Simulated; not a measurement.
# Li4Sn6Nd6, a composed functional: a self-consistent calculation at fixed positions

Program: an electronic-structure code (development build), plane waves with its own PAW datasets. The cell is a slab in vacuum. It was generated, and needn't be a real material.

## Input

Lengths are in Å, energies in eV and positions fractional. Keys for the starting density, mixing and convergence are left out.

```yaml
crystal:
  lattice:
    - [6.263815, 0.0, 0.0]
    - [1.674321, -4.199992, 0.0]
    - [0.0, 0.0, 28.516028]
  atoms:
    - { symbol: Li, position: [0.58571, 0.720517, 0.327903] }
    - { symbol: Li, position: [0.427752, 0.299403, 0.056341] }
    - { symbol: Li, position: [0.445327, 0.296578, 0.415838] }
    - { symbol: Li, position: [0.563579, 0.727834, 0.14045] }
    - { symbol: Sn, position: [0.752215, 0.151698, 0.353053] }
    - { symbol: Sn, position: [0.246645, 0.87688, 0.074367] }
    - { symbol: Sn, position: [0.27525, 0.896759, 0.395317] }
    - { symbol: Sn, position: [0.753478, 0.128769, 0.122037] }
    - { symbol: Nd, position: [0.164388, 0.441683, 0.318037] }
    - { symbol: Nd, position: [0.866644, 0.52693, 0.04063] }
    - { symbol: Nd, position: [0.901698, 0.547364, 0.433134] }
    - { symbol: Nd, position: [0.170873, 0.389746, 0.158337] }
    - { symbol: Nd, position: [0.718241, 0.145526, 0.2377] }
    - { symbol: Nd, position: [0.302871, 0.865318, 0.509149] }
    - { symbol: Sn, position: [0.368333, 0.847183, 0.235154] }
    - { symbol: Sn, position: [0.733805, 0.153456, 0.512693] }
kpoints:
  mp_grid: { grid: [3, 4, 1], shift: [0.5, 0.5, 0.0] }
magnetization:
  spin_polarized: false
scf:
  occupations: { method: fermi_dirac }
  lower_state_search: standard
hamiltonian:
  pseudopotentials: { kind: paw }
  xc: { exchange: r2scan, correlation: pbesol }
basis:
  ecutwfc: 500
```

## Result

- Free energy: -81232.4224 eV per cell, -5077.0264 eV per atom (its zero depends on the PAW datasets)
- Energy extrapolated to zero smearing: -81231.2938 eV per cell
- Valence electrons: 180
- k-points at the start of the run: 6
- Spin: not polarised

Electrons near each atom are the smooth valence density's integral over a sphere (radii in Å: Li 1.40, Sn 1.40, Nd 1.40). The spheres may overlap, only waves up to 11 Å⁻¹ are summed, and the values aren't ionic charges.

| Atom | Electrons |
|---|---|
| Li 1 | 3.01 |
| Li 2 | 2.94 |
| Li 3 | 3.06 |
| Li 4 | 3.00 |
| Sn 5 | 12.43 |
| Sn 6 | 12.42 |
| Sn 7 | 12.46 |
| Sn 8 | 12.41 |
| Nd 9 | 11.48 |
| Nd 10 | 11.52 |
| Nd 11 | 11.49 |
| Nd 12 | 11.48 |
| Nd 13 | 11.51 |
| Nd 14 | 11.45 |
| Sn 15 | 12.43 |
| Sn 16 | 12.25 |

Long-wave Fourier components of the smooth valence density, as its integral over the cell times exp(-iG·r), in electrons:

| h k l | d, Å | Re | Im |
|---|---|---|---|
| 0 0 1 | 28.516 | -19.1 | -102 |
| 0 0 2 | 14.258 | 16.3 | -5.15 |
| 0 0 3 | 9.505 | -14.5 | -35.2 |
| 0 0 4 | 7.129 | -0.68 | -15.0 |
| 1 0 0 | 5.819 | 1.56 | -0.61 |
| 0 0 5 | 5.703 | -14.9 | -3.46 |
| 1 0 1 | 5.701 | 0.33 | -0.01 |
| 1 0 -1 | 5.701 | 8.70 | -2.90 |
| 1 0 2 | 5.387 | 10.7 | 8.34 |
| 1 0 -2 | 5.387 | 9.39 | 3.10 |
| 1 0 3 | 4.963 | 6.49 | -17.1 |
| 1 0 -3 | 4.963 | 8.87 | 15.0 |
| 0 0 6 | 4.753 | -0.38 | -22.3 |
| 1 0 4 | 4.508 | -7.36 | 2.56 |

This state isn't known to be the ground state.
